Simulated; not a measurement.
# FSn3, r2SCAN: a self-consistent calculation at fixed positions

Program: an electronic-structure code (development build), plane waves with its own PAW datasets. The cell is a known structure type with other elements put in, then strained and with its atoms displaced. It was generated, and needn't be a real material.

## Input

Lengths are in Å, energies in eV and positions fractional. Keys for the starting density, mixing and convergence are left out.

```yaml
crystal:
  lattice:
    - [4.494452, -0.020669, -5.7e-05]
    - [-0.020669, 4.39485, -0.078874]
    - [-5.7e-05, -0.078874, 4.504196]
  atoms:
    - { symbol: F, position: [0.994984, 0.989693, 0.977524] }
    - { symbol: Sn, position: [0.990208, 0.436381, 0.49425] }
    - { symbol: Sn, position: [0.537786, 0.014123, 0.466556] }
    - { symbol: Sn, position: [0.485245, 0.530814, 0.907737] }
kpoints:
  mp_grid: { grid: [4, 4, 4], shift: [0.0, 0.0, 0.5] }
magnetization:
  spin_polarized: false
scf:
  occupations: { method: fermi_dirac, width: 0.1105 }
  lower_state_search: "off"
hamiltonian:
  pseudopotentials: { kind: paw }
  xc: r2scan
basis:
  ecutwfc: 500
```

## Result

- Free energy: -18923.9384 eV per cell, -4730.9846 eV per atom (its zero depends on the PAW datasets)
- Energy extrapolated to zero smearing: -18923.8957 eV per cell
- Valence electrons: 49
- k-points at the start of the run: 32
- Spin: not polarised

Electrons near each atom are the smooth valence density's integral over a sphere (radii in Å: F 0.96, Sn 1.40). The spheres may overlap, only waves up to 11 Å⁻¹ are summed, and the values aren't ionic charges.

| Atom | Electrons |
|---|---|
| F 1 | 6.65 |
| Sn 2 | 12.19 |
| Sn 3 | 12.21 |
| Sn 4 | 12.16 |

Long-wave Fourier components of the smooth valence density, as its integral over the cell times exp(-iG·r), in electrons:

| h k l | d, Å | Re | Im |
|---|---|---|---|
| 0 0 1 | 4.502 | -5.79 | 4.12 |
| 1 0 0 | 4.494 | -3.88 | 2.36 |
| 0 1 0 | 4.393 | -3.12 | -2.57 |
| 0 1 -1 | 3.201 | -0.52 | 11.1 |
| 1 0 -1 | 3.181 | -2.62 | -0.56 |
| 1 0 1 | 3.180 | -0.92 | -5.40 |
| 1 -1 0 | 3.156 | -2.47 | 6.24 |
| 1 1 0 | 3.127 | -1.38 | -1.34 |
| 0 1 1 | 3.090 | -2.84 | 0.53 |
| 1 -1 1 | 2.616 | 23.7 | 4.28 |
| 1 1 -1 | 2.599 | 23.2 | -5.37 |
| 1 -1 -1 | 2.554 | 24.7 | -7.89 |
| 1 1 1 | 2.538 | 24.0 | 6.83 |
| 0 0 2 | 2.251 | 18.4 | 9.64 |

This state isn't known to be the ground state.
